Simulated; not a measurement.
# Cr6Ge2, a composed functional +U: a self-consistent calculation at fixed positions

Program: an electronic-structure code (development build), plane waves with its own PAW datasets. The cell is disordered. It was generated, and needn't be a real material.

## Input

Lengths are in Å, energies in eV and positions fractional. Keys for the starting density, mixing and convergence are left out.

```yaml
crystal:
  lattice:
    - [4.887787, 0.248865, -0.03377]
    - [0.484965, 4.290558, 0.748964]
    - [0.470926, -1.032113, 4.911549]
  atoms:
    - { symbol: Cr, position: [0.60169, 0.289096, 0.258748] }
    - { symbol: Cr, position: [0.744484, 0.192287, 0.710552] }
    - { symbol: Cr, position: [0.162489, 0.111596, 0.397993] }
    - { symbol: Cr, position: [0.922825, 0.842585, 0.055767] }
    - { symbol: Cr, position: [0.38287, 0.653576, 0.620255] }
    - { symbol: Cr, position: [0.252373, 0.2113, 0.863132] }
    - { symbol: Ge, position: [0.90243, 0.660184, 0.617515] }
    - { symbol: Ge, position: [0.406071, 0.752839, 0.07664] }
kpoints:
  mp_grid: { grid: [4, 4, 4], shift: [0.5, 0.5, 0.0] }
magnetization:
  spin_polarized: false
scf:
  occupations: { method: fermi_dirac, width: 0.0561 }
  lower_state_search: "off"
hamiltonian:
  pseudopotentials: { kind: paw }
  xc: { exchange: r2scan, correlation: pbe }
  hubbard:
    projectors: all-electron-ortho-atomic
    sites: [{ species: Cr, l: d, u_eff: 6.7 }]
basis:
  ecutwfc: 500
```

## Result

- Free energy: -28854.3944 eV per cell, -3606.7993 eV per atom (its zero depends on the PAW datasets)
- Energy extrapolated to zero smearing: -28854.3850 eV per cell
- Valence electrons: 112
- k-points at the start of the run: 32
- Spin: not polarised

Electrons near each atom are the smooth valence density's integral over a sphere (radii in Å: Cr 1.40, Ge 1.40). The spheres may overlap, only waves up to 11 Å⁻¹ are summed, and the values aren't ionic charges.

| Atom | Electrons |
|---|---|
| Cr 1 | 13.74 |
| Cr 2 | 13.78 |
| Cr 3 | 13.69 |
| Cr 4 | 13.78 |
| Cr 5 | 13.95 |
| Cr 6 | 13.83 |
| Ge 7 | 13.66 |
| Ge 8 | 13.77 |

Eigenvalues of the Hubbard occupation matrices (for one spin):

- Cr 1 3d: 0.06 0.07 0.79 0.85 0.88
- Cr 2 3d: 0.11 0.18 0.31 0.92 0.95
- Cr 3 3d: 0.09 0.13 0.34 0.93 0.96
- Cr 4 3d: 0.06 0.08 0.71 0.87 0.90
- Cr 5 3d: 0.09 0.11 0.71 0.83 0.90
- Cr 6 3d: 0.07 0.09 0.74 0.86 0.91

Long-wave Fourier components of the smooth valence density, as its integral over the cell times exp(-iG·r), in electrons:

| h k l | d, Å | Re | Im |
|---|---|---|---|
| 0 0 1 | 5.023 | -1.02 | 8.19 |
| 1 0 0 | 4.816 | -2.45 | -5.32 |
| 0 1 0 | 4.324 | 6.48 | 0.02 |
| 1 0 1 | 3.626 | -5.34 | 3.48 |
| 1 1 0 | 3.511 | 13.0 | 1.20 |
| 1 0 -1 | 3.344 | -2.21 | -8.70 |
| 0 1 -1 | 3.337 | 9.46 | 12.7 |
| 0 1 1 | 3.220 | 7.24 | -0.28 |
| 1 -1 0 | 2.987 | 7.61 | -8.06 |
| 1 1 1 | 2.919 | -4.86 | -2.36 |
| 1 1 -1 | 2.839 | 1.13 | 12.4 |
| 1 -1 1 | 2.656 | -4.34 | -0.18 |
| 0 0 2 | 2.511 | -1.83 | -16.4 |
| 1 -1 -1 | 2.486 | 12.0 | 6.82 |

This state isn't known to be the ground state.
